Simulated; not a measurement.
# Sc5Li4Ga6, r2SCAN: a self-consistent calculation at fixed positions

Program: an electronic-structure code (development build), plane waves with its own PAW datasets. The cell is a known structure type with other elements put in, at an estimated volume. It was generated, and needn't be a real material.

## Input

Lengths are in Å, energies in eV and positions fractional. Keys for the starting density, mixing and convergence are left out.

```yaml
crystal:
  lattice:
    - [-2.008101, 4.776884, 6.644857]
    - [4.016202, 0.0, 0.0]
    - [2.008101, 4.776884, -6.644857]
  atoms:
    - { symbol: Sc, position: [0.0, 0.0, 0.0] }
    - { symbol: Sc, position: [0.27248, 0.27248, 0.72752] }
    - { symbol: Sc, position: [0.72752, 0.72752, 0.27248] }
    - { symbol: Sc, position: [0.6719, 0.5, 0.6719] }
    - { symbol: Sc, position: [0.3281, 0.5, 0.3281] }
    - { symbol: Li, position: [0.43572, 0.16844, 0.09884] }
    - { symbol: Li, position: [0.90116, 0.16844, 0.56428] }
    - { symbol: Li, position: [0.56428, 0.83156, 0.90116] }
    - { symbol: Li, position: [0.09884, 0.83156, 0.43572] }
    - { symbol: Ga, position: [0.72997, 0.35364, 0.02269] }
    - { symbol: Ga, position: [0.97731, 0.35364, 0.27003] }
    - { symbol: Ga, position: [0.27003, 0.64636, 0.97731] }
    - { symbol: Ga, position: [0.02269, 0.64636, 0.72997] }
    - { symbol: Ga, position: [0.41114, 0.91114, 0.58886] }
    - { symbol: Ga, position: [0.58886, 0.08886, 0.41114] }
kpoints:
  mp_grid: { grid: [3, 5, 3], shift: [0.0, 0.0, 0.0] }
magnetization:
  spin_polarized: false
scf:
  occupations: { method: fermi_dirac }
  lower_state_search: "off"
hamiltonian:
  pseudopotentials: { kind: paw }
  xc: r2scan
basis:
  ecutwfc: 500
```

## Result

- Free energy: -34271.0135 eV per cell, -2284.7342 eV per atom (its zero depends on the PAW datasets)
- Energy extrapolated to zero smearing: -34270.8804 eV per cell
- Valence electrons: 145
- k-points at the start of the run: 16
- Spin: not polarised

Electrons near each atom are the smooth valence density's integral over a sphere (radii in Å: Sc 1.40, Li 1.40, Ga 1.40). The spheres may overlap, only waves up to 11 Å⁻¹ are summed, and the values aren't ionic charges.

| Atom | Electrons |
|---|---|
| Sc 1 | 9.33 |
| Sc 2 | 9.52 |
| Sc 3 | 9.52 |
| Sc 4 | 9.48 |
| Sc 5 | 9.48 |
| Li 6 | 3.14 |
| Li 7 | 3.14 |
| Li 8 | 3.14 |
| Li 9 | 3.14 |
| Ga 10 | 12.29 |
| Ga 11 | 12.29 |
| Ga 12 | 12.29 |
| Ga 13 | 12.29 |
| Ga 14 | 12.46 |
| Ga 15 | 12.46 |

Long-wave Fourier components of the smooth valence density, as its integral over the cell times exp(-iG·r), in electrons:

| h k l | d, Å | Re | Im |
|---|---|---|---|
| 1 0 0 | 7.757 | -2.45 | 0.00 |
| 0 0 1 | 7.757 | -2.45 | 0.00 |
| 1 0 -1 | 6.645 | 2.63 | 0.00 |
| 1 0 1 | 4.777 | 29.7 | 0.00 |
| 2 0 -1 | 4.019 | -17.7 | 0.00 |
| 1 0 -2 | 4.019 | -17.7 | 0.00 |
| 2 0 0 | 3.879 | -2.07 | 0.00 |
| 0 0 2 | 3.879 | -2.07 | 0.00 |
| 0 1 0 | 3.845 | -13.0 | 0.00 |
| 1 -1 -1 | 3.845 | -13.0 | 0.00 |
| 0 1 1 | 3.702 | -21.2 | 0.00 |
| 1 -1 0 | 3.702 | -21.2 | 0.00 |
| 2 0 -2 | 3.322 | -17.1 | 0.00 |
| 2 -1 -1 | 3.234 | -0.53 | 0.00 |

This state isn't known to be the ground state.
